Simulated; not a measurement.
# Pb2Ti2O6, r2SCAN +U: a self-consistent calculation at fixed positions

Program: an electronic-structure code (development build), plane waves with its own PAW datasets. The cell matches entry 9011192 of the Crystallography Open Database, at 0.985 times its volume per atom.

## Input

Lengths are in Å, energies in eV and positions fractional. Keys for the starting density, mixing and convergence are left out.

```yaml
crystal:
  lattice:
    - [3.88529236, 3.88529236, 0.0]
    - [0.0, 3.88529236, 4.13502562]
    - [3.88529236, 0.0, 4.13502562]
  atoms:
    - { symbol: Pb, position: [0.0, 0.0, 0.0] }
    - { symbol: Pb, position: [0.5, 0.5, 0.5] }
    - { symbol: Ti, position: [0.2305, 0.2695, 0.2695] }
    - { symbol: Ti, position: [0.7305, 0.7695, 0.7695] }
    - { symbol: O, position: [0.443, 0.057, 0.057] }
    - { symbol: O, position: [0.943, 0.557, 0.557] }
    - { symbol: O, position: [0.4415, 0.5585, 0.0585] }
    - { symbol: O, position: [0.9415, 0.0585, 0.5585] }
    - { symbol: O, position: [0.4415, 0.0585, 0.5585] }
    - { symbol: O, position: [0.9415, 0.5585, 0.0585] }
kpoints:
  mp_grid: { grid: [4, 4, 4], shift: [0.0, 0.5, 0.5] }
magnetization:
  spin_polarized: true
scf:
  occupations: { method: methfessel_paxton, width: 0.0375 }
hamiltonian:
  pseudopotentials: { kind: paw }
  xc: r2scan
  hubbard:
    projectors: all-electron-ortho-atomic
    sites: [{ species: Ti, l: d, u_eff: 1.1 }]
basis:
  ecutwfc: 500
```

## Result

- Free energy: -32269.8775 eV per cell, -3226.9877 eV per atom (its zero depends on the PAW datasets)
- Energy extrapolated to zero smearing: -32269.8775 eV per cell
- Valence electrons: 88
- k-points at the start of the run: 11
- Spin: collinear, with every site's spin moment under 0.01 μB

Electrons near each atom are the smooth valence density's integral over a sphere (radii in Å: Pb 1.40, Ti 1.40, O 0.95). The spheres may overlap, only waves up to 11 Å⁻¹ are summed, and the values aren't ionic charges.

| Atom | Electrons |
|---|---|
| Pb 1 | 11.84 |
| Pb 2 | 11.84 |
| Ti 3 | 12.05 |
| Ti 4 | 12.05 |
| O 5 | 5.75 |
| O 6 | 5.75 |
| O 7 | 5.76 |
| O 8 | 5.76 |
| O 9 | 5.76 |
| O 10 | 5.76 |

Long-wave Fourier components of the smooth valence density, as its integral over the cell times exp(-iG·r), in electrons:

| h k l | d, Å | Re | Im |
|---|---|---|---|
| 0 1 1 | 4.135 | -5.36 | 11.3 |
| 1 0 1 | 3.885 | -8.62 | 0.00 |
| 1 1 0 | 3.885 | -8.62 | 0.00 |
| 1 0 -1 | 2.832 | 20.7 | -2.38 |
| 1 1 2 | 2.832 | 20.7 | 2.38 |
| 1 2 1 | 2.832 | 20.7 | 2.38 |
| 1 -1 0 | 2.832 | 20.7 | -2.38 |
| 2 1 1 | 2.747 | 18.3 | 0.00 |
| 0 1 -1 | 2.747 | 18.3 | 0.00 |
| 0 0 2 | 2.288 | 16.0 | -11.9 |
| 2 2 2 | 2.288 | 16.0 | -11.9 |
| 0 2 0 | 2.288 | 16.0 | -11.9 |
| 2 0 0 | 2.288 | 16.0 | 11.9 |
| 0 2 2 | 2.067 | 19.9 | -23.8 |

This state isn't known to be the ground state.
